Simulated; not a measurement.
# ScK, r2SCAN: a self-consistent calculation at fixed positions

Program: an electronic-structure code (development build), plane waves with its own PAW datasets. The cell is a known structure type with other elements put in, then strained and with its atoms displaced. It was generated, and needn't be a real material.

## Input

Lengths are in Å, energies in eV and positions fractional. Keys for the starting density, mixing and convergence are left out.

```yaml
crystal:
  lattice:
    - [-0.045999, 3.039, 3.066629]
    - [3.050354, -0.063012, 3.083642]
    - [2.949859, 2.955518, 0.037483]
  atoms:
    - { symbol: Sc, position: [0.993331, 0.001102, 0.026519] }
    - { symbol: K, position: [0.49026, 0.496338, 0.512018] }
kpoints:
  mp_grid: { grid: [5, 5, 5], shift: [0.0, 0.0, 0.0] }
magnetization:
  spin_polarized: false
scf:
  occupations: { method: fermi_dirac }
  lower_state_search: "off"
hamiltonian:
  pseudopotentials: { kind: paw }
  xc: r2scan
basis:
  ecutwfc: 500
```

## Result

- Free energy: -3679.9274 eV per cell, -1839.9637 eV per atom (its zero depends on the PAW datasets)
- Energy extrapolated to zero smearing: -3679.9036 eV per cell
- Valence electrons: 20
- k-points at the start of the run: 63
- Spin: not polarised

Electrons near each atom are the smooth valence density's integral over a sphere (radii in Å: Sc 1.40, K 1.40). The spheres may overlap, only waves up to 11 Å⁻¹ are summed, and the values aren't ionic charges.

| Atom | Electrons |
|---|---|
| Sc 1 | 9.36 |
| K 2 | 8.04 |

Long-wave Fourier components of the smooth valence density, as its integral over the cell times exp(-iG·r), in electrons:

| h k l | d, Å | Re | Im |
|---|---|---|---|
| 0 1 0 | 3.575 | 1.39 | -0.18 |
| 1 0 0 | 3.549 | 1.38 | -0.05 |
| 1 1 1 | 3.476 | 1.29 | -0.96 |
| 0 0 1 | 3.420 | 1.25 | -0.72 |
| 1 1 0 | 3.056 | 11.2 | 0.63 |
| 1 0 1 | 3.026 | 11.1 | -0.85 |
| 0 1 1 | 3.020 | 11.0 | -1.33 |
| 1 -1 0 | 2.191 | 8.19 | 0.36 |
| 1 2 1 | 2.168 | 8.04 | -0.53 |
| 2 1 1 | 2.158 | 8.01 | -0.17 |
| 0 1 -1 | 2.142 | 7.88 | 1.06 |
| 1 0 -1 | 2.129 | 7.76 | 1.40 |
| 1 1 2 | 2.088 | 7.47 | -1.52 |
| 0 2 1 | 1.856 | 1.10 | -0.59 |

This state isn't known to be the ground state.
